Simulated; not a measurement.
# Cs2I6Au2, a composed functional: a self-consistent calculation at fixed positions

Program: an electronic-structure code (development build), plane waves with its own PAW datasets. The cell is a known structure type with other elements put in, at an estimated volume, with no exact symmetry. It was generated, and needn't be a real material.

## Input

Lengths are in Å, energies in eV and positions fractional. Keys for the starting density, mixing and convergence are left out.

```yaml
crystal:
  lattice:
    - [4.1073482, 7.28473917, -0.1240566]
    - [-4.05642288, 7.25533778, -0.1720114]
    - [0.03998581, -0.14252954, 6.84972779]
  atoms:
    - { symbol: Cs, position: [0.322606, 0.303984, 0.265107] }
    - { symbol: Cs, position: [0.671382, 0.667748, 0.772407] }
    - { symbol: I, position: [0.187129, 0.639209, 0.754633] }
    - { symbol: I, position: [0.31838, 0.881498, 0.296931] }
    - { symbol: I, position: [0.174649, 0.165528, 0.785307] }
    - { symbol: I, position: [0.844031, 0.303113, 0.246824] }
    - { symbol: I, position: [0.704042, 0.168426, 0.755853] }
    - { symbol: I, position: [0.805802, 0.825338, 0.254213] }
    - { symbol: Au, position: [0.993129, 0.030289, 0.001369] }
    - { symbol: Au, position: [0.025485, 0.998179, 0.549127] }
kpoints:
  mp_grid: { grid: [3, 3, 3], shift: [0.5, 0.0, 0.0] }
magnetization:
  spin_polarized: false
scf:
  occupations: { method: fermi_dirac }
  lower_state_search: "off"
hamiltonian:
  pseudopotentials: { kind: paw }
  xc: { exchange: r2scan, correlation: pbe }
basis:
  ecutwfc: 500
```

## Result

- Free energy: -82866.0366 eV per cell, -8286.6037 eV per atom (its zero depends on the PAW datasets)
- Energy extrapolated to zero smearing: -82865.9430 eV per cell
- Valence electrons: 158
- k-points at the start of the run: 14
- Spin: not polarised

Electrons near each atom are the smooth valence density's integral over a sphere (radii in Å: Cs 1.40, I 1.40, Au 1.40). The spheres may overlap, only waves up to 11 Å⁻¹ are summed, and the values aren't ionic charges.

| Atom | Electrons |
|---|---|
| Cs 1 | 6.69 |
| Cs 2 | 6.68 |
| I 3 | 15.06 |
| I 4 | 15.10 |
| I 5 | 15.15 |
| I 6 | 15.17 |
| I 7 | 15.14 |
| I 8 | 15.07 |
| Au 9 | 17.83 |
| Au 10 | 17.75 |

Long-wave Fourier components of the smooth valence density, as the integral over the cell of the density times exp(-iG·r), in electrons:

| h k l | d, Å | Re | Im |
|---|---|---|---|
| 1 1 0 | 7.265 | 38.4 | -9.87 |
| 1 0 0 | 7.140 | 43.8 | -2.00 |
| 0 1 0 | 7.094 | 46.9 | -8.71 |
| 0 0 1 | 6.845 | 0.95 | 5.17 |
| 1 1 -1 | 5.088 | 13.4 | -11.1 |
| 0 1 -1 | 5.003 | -12.3 | -4.90 |
| 1 0 -1 | 4.965 | -10.8 | 0.23 |
| 1 0 1 | 4.917 | 18.5 | 10.1 |
| 1 1 1 | 4.883 | -15.7 | 11.5 |
| 0 1 1 | 4.853 | 9.38 | -11.0 |
| 2 1 0 | 4.179 | 14.7 | -1.51 |
| 1 2 0 | 4.152 | 10.9 | -24.0 |
| 1 -1 0 | 4.082 | 14.6 | 5.96 |
| 2 2 0 | 3.633 | -1.64 | -6.26 |

This state isn't known to be the ground state.
